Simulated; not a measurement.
# Au2I6Rb2, a composed functional: a self-consistent calculation at fixed positions

Program: an electronic-structure code (development build), plane waves with its own PAW datasets. The cell is a known structure type with other elements put in, then strained and with its atoms displaced. It was generated, and needn't be a real material.

## Input

Lengths are in Å, energies in eV and positions fractional. Keys for the starting density, mixing and convergence are left out.

```yaml
crystal:
  lattice:
    - [-0.089037, 8.202226, 0.062142]
    - [8.126534, -0.089037, -0.004669]
    - [4.022156, 4.011241, -5.94671]
  atoms:
    - { symbol: Au, position: [0.979749, 0.001933, 0.011851] }
    - { symbol: Au, position: [0.49456, 0.499254, 0.995766] }
    - { symbol: I, position: [0.222985, 0.206319, 0.012803] }
    - { symbol: I, position: [0.223857, 0.75809, 0.029573] }
    - { symbol: I, position: [0.768912, 0.759517, 0.029846] }
    - { symbol: I, position: [0.772287, 0.218409, 0.006955] }
    - { symbol: I, position: [0.733151, 0.7216, 0.550608] }
    - { symbol: I, position: [0.303892, 0.279778, 0.404043] }
    - { symbol: Rb, position: [0.737261, 0.235965, 0.503001] }
    - { symbol: Rb, position: [0.255497, 0.756852, 0.497325] }
kpoints:
  mp_grid: { grid: [3, 3, 3], shift: [0.5, 0.0, 0.0] }
magnetization:
  spin_polarized: false
scf:
  occupations: { method: fermi_dirac }
  lower_state_search: "off"
hamiltonian:
  pseudopotentials: { kind: paw }
  xc: { exchange: r2scan, correlation: pbe }
basis:
  ecutwfc: 500
```

## Result

- Free energy: -78051.3636 eV per cell, -7805.1364 eV per atom (its zero depends on the PAW datasets)
- Energy extrapolated to zero smearing: -78051.3620 eV per cell
- Valence electrons: 158
- k-points at the start of the run: 14
- Spin: not polarised

Electrons near each atom are the smooth valence density's integral over a sphere (radii in Å: Au 1.40, I 1.40, Rb 1.40). The spheres may overlap, only waves up to 11 Å⁻¹ are summed, and the values aren't ionic charges.

| Atom | Electrons |
|---|---|
| Au 1 | 18.05 |
| Au 2 | 17.90 |
| I 3 | 15.15 |
| I 4 | 15.07 |
| I 5 | 15.18 |
| I 6 | 15.18 |
| I 7 | 15.14 |
| I 8 | 15.22 |
| Rb 9 | 7.44 |
| Rb 10 | 7.45 |

Long-wave Fourier components of the smooth valence density, as the integral over the cell of the density times exp(-iG·r), in electrons:

| h k l | d, Å | Re | Im |
|---|---|---|---|
| 1 0 0 | 6.810 | 1.27 | 2.50 |
| 0 1 1 | 6.722 | 3.45 | -3.58 |
| 0 1 0 | 6.716 | 4.14 | 0.62 |
| 1 0 1 | 6.714 | 1.72 | -1.26 |
| 0 0 1 | 5.975 | 51.1 | -11.8 |
| 1 -1 0 | 5.836 | 48.9 | -1.14 |
| 1 1 1 | 5.710 | 49.8 | 0.96 |
| 1 -1 -1 | 4.199 | 19.9 | 8.84 |
| 1 -1 1 | 4.151 | 17.3 | 0.06 |
| 1 1 0 | 4.149 | 18.2 | 4.50 |
| 1 1 2 | 4.108 | 20.2 | -2.69 |
| 2 0 1 | 4.100 | 16.7 | 6.37 |
| 0 2 1 | 4.062 | 17.5 | 0.26 |
| 1 0 -1 | 3.604 | 21.9 | -0.23 |

This state isn't known to be the ground state.
